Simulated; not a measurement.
# S8KZn5, BLYP: a self-consistent calculation at fixed positions

Program: an electronic-structure code (development build), plane waves with its own PAW datasets. The cell is a known structure type with other elements put in, at an estimated volume. It was generated, and needn't be a real material.

## Input

Lengths are in Å, energies in eV and positions fractional. Keys for the starting density, mixing and convergence are left out.

```yaml
crystal:
  lattice:
    - [0.0, 3.489779, 0.0]
    - [9.015094, -1.744889, 0.0]
    - [2.225957, 0.0, -8.460793]
  atoms:
    - { symbol: S, position: [0.2391, 0.4782, 0.8451] }
    - { symbol: S, position: [0.7609, 0.5218, 0.1549] }
    - { symbol: K, position: [0.5, 0.0, 0.5] }
    - { symbol: S, position: [0.1695, 0.339, 0.5131] }
    - { symbol: S, position: [0.8305, 0.661, 0.4869] }
    - { symbol: S, position: [0.0869, 0.1738, 0.1724] }
    - { symbol: S, position: [0.9131, 0.8262, 0.8276] }
    - { symbol: S, position: [0.5752, 0.1504, 0.8438] }
    - { symbol: S, position: [0.4248, 0.8496, 0.1562] }
    - { symbol: Zn, position: [0.2949, 0.5898, 0.3354] }
    - { symbol: Zn, position: [0.7051, 0.4102, 0.6646] }
    - { symbol: Zn, position: [0.3422, 0.6844, 0.9823] }
    - { symbol: Zn, position: [0.6578, 0.3156, 0.0177] }
    - { symbol: Zn, position: [0.0, 0.0, 0.0] }
kpoints:
  mp_grid: { grid: [5, 2, 2], shift: [0.0, 0.5, 0.0] }
magnetization:
  spin_polarized: false
scf:
  occupations: { method: fermi_dirac }
  lower_state_search: "off"
hamiltonian:
  pseudopotentials: { kind: paw }
  xc: blyp
basis:
  ecutwfc: 420
```

## Result

- Free energy: -25441.8242 eV per cell, -1817.2732 eV per atom (its zero depends on the PAW datasets)
- Energy extrapolated to zero smearing: -25441.6044 eV per cell
- Valence electrons: 117
- k-points at the start of the run: 10
- Spin: not polarised

Electrons near each atom are the smooth valence density's integral over a sphere (radii in Å: S 1.32, K 1.40, Zn 1.40). The spheres may overlap, only waves up to 11 Å⁻¹ are summed, and the values aren't ionic charges.

| Atom | Electrons |
|---|---|
| S 1 | 5.35 |
| S 2 | 5.35 |
| K 3 | 7.81 |
| S 4 | 5.29 |
| S 5 | 5.29 |
| S 6 | 5.30 |
| S 7 | 5.30 |
| S 8 | 5.35 |
| S 9 | 5.35 |
| Zn 10 | 11.44 |
| Zn 11 | 11.44 |
| Zn 12 | 11.49 |
| Zn 13 | 11.49 |
| Zn 14 | 11.51 |

Long-wave Fourier components of the smooth valence density, as its integral over the cell times exp(-iG·r), in electrons:

| h k l | d, Å | Re | Im |
|---|---|---|---|
| 0 1 0 | 8.718 | -13.9 | 0.00 |
| 0 0 1 | 8.461 | 20.5 | 0.00 |
| 0 1 1 | 7.031 | 17.9 | 0.00 |
| 0 1 -1 | 5.421 | 0.80 | 0.00 |
| 0 2 0 | 4.359 | 8.28 | 0.00 |
| 0 2 1 | 4.352 | -25.5 | 0.00 |
| 0 1 2 | 4.255 | -1.95 | 0.00 |
| 0 0 2 | 4.230 | 23.3 | 0.00 |
| 0 2 -1 | 3.527 | 4.82 | 0.00 |
| 0 2 2 | 3.516 | 14.7 | 0.00 |
| 0 1 -2 | 3.475 | 22.7 | 0.00 |
| 1 0 0 | 3.422 | -8.07 | 0.00 |
| 1 -1 0 | 3.422 | -8.07 | 0.00 |
| 1 0 1 | 3.229 | -8.52 | 0.00 |

This state isn't known to be the ground state.
